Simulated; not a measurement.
# Ge2Lu2Au2, r2SCAN: a self-consistent calculation at fixed positions

Program: an electronic-structure code (development build), plane waves with its own PAW datasets. The cell is a known structure type with other elements put in, at an estimated volume, with no exact symmetry. It was generated, and needn't be a real material.

## Input

Lengths are in Å, energies in eV and positions fractional. Keys for the starting density, mixing and convergence are left out.

```yaml
crystal:
  lattice:
    - [4.33993236, -0.00033735, -0.00201719]
    - [-2.17025901, 3.75629047, 0.00125839]
    - [-0.00327855, 0.00046893, 7.04327489]
  atoms:
    - { symbol: Ge, position: [0.253355, 0.687647, 0.288623] }
    - { symbol: Ge, position: [0.733519, 0.341164, 0.785287] }
    - { symbol: Lu, position: [0.01694, 0.055799, 0.026292] }
    - { symbol: Lu, position: [0.01678, 0.003789, 0.5011] }
    - { symbol: Au, position: [0.346063, 0.710457, 0.733757] }
    - { symbol: Au, position: [0.653001, 0.390538, 0.243758] }
kpoints:
  mp_grid: { grid: [5, 5, 3], shift: [0.0, 0.0, 0.0] }
magnetization:
  spin_polarized: false
scf:
  occupations: { method: fermi_dirac }
  lower_state_search: "off"
hamiltonian:
  pseudopotentials: { kind: paw }
  xc: r2scan
basis:
  ecutwfc: 500
```

## Result

- Free energy: -64423.4934 eV per cell, -10737.2489 eV per atom (its zero depends on the PAW datasets)
- Energy extrapolated to zero smearing: -64423.4746 eV per cell
- Valence electrons: 116
- k-points at the start of the run: 38
- Spin: not polarised

Electrons near each atom are the smooth valence density's integral over a sphere (radii in Å: Ge 1.40, Lu 1.40, Au 1.40). The spheres may overlap, only waves up to 11 Å⁻¹ are summed, and the values aren't ionic charges.

| Atom | Electrons |
|---|---|
| Ge 1 | 13.48 |
| Ge 2 | 13.35 |
| Lu 3 | 22.92 |
| Lu 4 | 22.99 |
| Au 5 | 18.16 |
| Au 6 | 18.25 |

Long-wave Fourier components of the smooth valence density, as the integral over the cell of the density times exp(-iG·r), in electrons:

| h k l | d, Å | Re | Im |
|---|---|---|---|
| 0 0 1 | 7.043 | -1.67 | -3.60 |
| 1 -1 0 | 3.758 | 9.12 | -2.80 |
| 1 0 0 | 3.758 | 21.1 | -4.20 |
| 0 1 0 | 3.756 | 13.1 | -1.49 |
| 0 0 2 | 3.522 | -8.68 | -0.56 |
| 1 -1 -1 | 3.317 | 11.9 | 10.8 |
| 1 0 -1 | 3.316 | -0.58 | 9.87 |
| 1 -1 1 | 3.314 | -10.7 | -6.85 |
| 0 1 1 | 3.314 | -5.44 | -9.14 |
| 1 0 1 | 3.314 | 0.58 | 2.68 |
| 0 1 -1 | 3.314 | 2.02 | -13.9 |
| 1 -1 -2 | 2.571 | 47.5 | 17.2 |
| 1 0 -2 | 2.571 | 43.5 | 0.69 |
| 0 1 2 | 2.569 | 45.8 | -16.6 |

This state isn't known to be the ground state.
